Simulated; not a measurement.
# Be2LuGe2, a composed functional: a self-consistent calculation at fixed positions

Program: an electronic-structure code (development build), plane waves with its own PAW datasets. The cell is a known structure type with other elements put in, at an estimated volume. It was generated, and needn't be a real material.

## Input

Lengths are in Å, energies in eV and positions fractional. Keys for the starting density, mixing and convergence are left out.

```yaml
crystal:
  lattice:
    - [3.993018, 0.0, 0.0]
    - [-1.996509, 3.45806, 0.0]
    - [0.0, 0.0, 6.349475]
  atoms:
    - { symbol: Be, position: [0.3333, 0.6667, 0.6415] }
    - { symbol: Be, position: [0.6667, 0.3333, 0.3585] }
    - { symbol: Lu, position: [0.0, 0.0, 0.0] }
    - { symbol: Ge, position: [0.3333, 0.6667, 0.25137] }
    - { symbol: Ge, position: [0.6667, 0.3333, 0.74863] }
kpoints:
  mp_grid: { grid: [5, 5, 3], shift: [0.0, 0.0, 0.0] }
magnetization:
  spin_polarized: false
scf:
  occupations: { method: fermi_dirac, width: 0.105 }
  lower_state_search: "off"
hamiltonian:
  pseudopotentials: { kind: paw }
  xc: { exchange: { rpbe: 0.69, slater: 0.31 }, correlation: pbe }
basis:
  ecutwfc: 420
```

## Result

- Free energy: -23350.5519 eV per cell, -4670.1104 eV per atom (its zero depends on the PAW datasets)
- Energy extrapolated to zero smearing: -23350.5251 eV per cell
- Valence electrons: 57
- k-points at the start of the run: 24
- Spin: not polarised

Electrons near each atom are the smooth valence density's integral over a sphere (radii in Å: Be 1.31, Lu 1.40, Ge 1.40). The spheres may overlap, only waves up to 11 Å⁻¹ are summed, and the values aren't ionic charges.

| Atom | Electrons |
|---|---|
| Be 1 | 1.73 |
| Be 2 | 1.73 |
| Lu 3 | 22.93 |
| Ge 4 | 13.08 |
| Ge 5 | 13.08 |

Long-wave Fourier components of the smooth valence density, as its integral over the cell times exp(-iG·r), in electrons:

| h k l | d, Å | Re | Im |
|---|---|---|---|
| 0 0 1 | 6.349 | 20.4 | 0.00 |
| 1 0 0 | 3.458 | 7.32 | 0.00 |
| 0 1 0 | 3.458 | 7.32 | 0.00 |
| 1 -1 0 | 3.458 | 7.30 | 0.00 |
| 0 0 2 | 3.175 | -2.54 | 0.00 |
| 0 1 1 | 3.037 | 33.8 | 0.00 |
| 0 1 -1 | 3.037 | 1.46 | 0.00 |
| 1 0 1 | 3.037 | 1.46 | 0.00 |
| 1 0 -1 | 3.037 | 33.8 | 0.00 |
| 1 -1 1 | 3.037 | 33.8 | 0.00 |
| 1 -1 -1 | 3.037 | 1.47 | 0.00 |
| 0 1 2 | 2.339 | 22.8 | 0.00 |
| 0 1 -2 | 2.339 | 22.7 | 0.00 |
| 1 0 2 | 2.339 | 22.7 | 0.00 |

This state isn't known to be the ground state.
